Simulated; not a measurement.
# O2Nd2F2, a composed functional: a self-consistent calculation at fixed positions

Program: an electronic-structure code (development build), plane waves with its own PAW datasets. The cell matches entry 1531113 of the Crystallography Open Database, at 1.045 times its volume per atom.

## Input

Lengths are in Å, energies in eV and positions fractional. Keys for the starting density, mixing and convergence are left out.

```yaml
crystal:
  lattice:
    - [2.004534, 3.471945, 0.0]
    - [-2.004534, 3.471945, 0.0]
    - [0.0, -2.31463, 6.64034]
  atoms:
    - { symbol: O, position: [0.1218, 0.1218, 0.3654] }
    - { symbol: O, position: [0.8782, 0.8782, 0.6346] }
    - { symbol: Nd, position: [0.2424, 0.2424, 0.7272] }
    - { symbol: Nd, position: [0.7576, 0.7576, 0.2728] }
    - { symbol: F, position: [0.3701, 0.3701, 0.1103] }
    - { symbol: F, position: [0.6299, 0.6299, 0.8897] }
kpoints:
  mp_grid: { grid: [5, 5, 3], shift: [0.0, 0.0, 0.0] }
magnetization:
  spin_polarized: false
scf:
  occupations: { method: cold, width: 0.0121 }
hamiltonian:
  pseudopotentials: { kind: paw }
  xc: { exchange: r2scan, correlation: pbesol }
basis:
  ecutwfc: 500
```

## Result

- Free energy: -17481.0908 eV per cell, -2913.5151 eV per atom (its zero depends on the PAW datasets)
- Energy extrapolated to zero smearing: -17481.0908 eV per cell
- Valence electrons: 54
- k-points at the start of the run: 38 (the crystal's symmetry wasn't imposed)
- Spin: not polarised

Electrons near each atom are the smooth valence density's integral over a sphere (radii in Å: O 0.95, Nd 1.40, F 0.96). The spheres may overlap, only waves up to 11 Å⁻¹ are summed, and the values aren't ionic charges.

| Atom | Electrons |
|---|---|
| O 1 | 5.72 |
| O 2 | 5.72 |
| Nd 3 | 11.43 |
| Nd 4 | 11.43 |
| F 5 | 6.76 |
| F 6 | 6.76 |

Long-wave Fourier components of the smooth valence density, as its integral over the cell times exp(-iG·r), in electrons:

| h k l | d, Å | Re | Im |
|---|---|---|---|
| 0 0 1 | 6.640 | -0.67 | 0.00 |
| 0 1 0 | 3.420 | -0.12 | -0.01 |
| 1 0 0 | 3.420 | -0.12 | 0.01 |
| 1 1 -1 | 3.420 | -0.13 | 0.00 |
| 0 0 2 | 3.320 | -13.2 | 0.00 |
| 0 1 -1 | 3.279 | -14.8 | 0.00 |
| 1 0 -1 | 3.279 | -14.8 | 0.00 |
| 1 1 0 | 3.279 | -14.8 | 0.00 |
| 0 1 1 | 2.848 | -7.55 | 0.00 |
| 1 0 1 | 2.848 | -7.55 | 0.00 |
| 1 1 -2 | 2.848 | -7.56 | 0.00 |
| 0 1 -2 | 2.618 | 2.18 | 0.00 |
| 1 0 -2 | 2.618 | 2.18 | 0.00 |
| 1 1 1 | 2.618 | 2.18 | 0.00 |

This state isn't known to be the ground state.
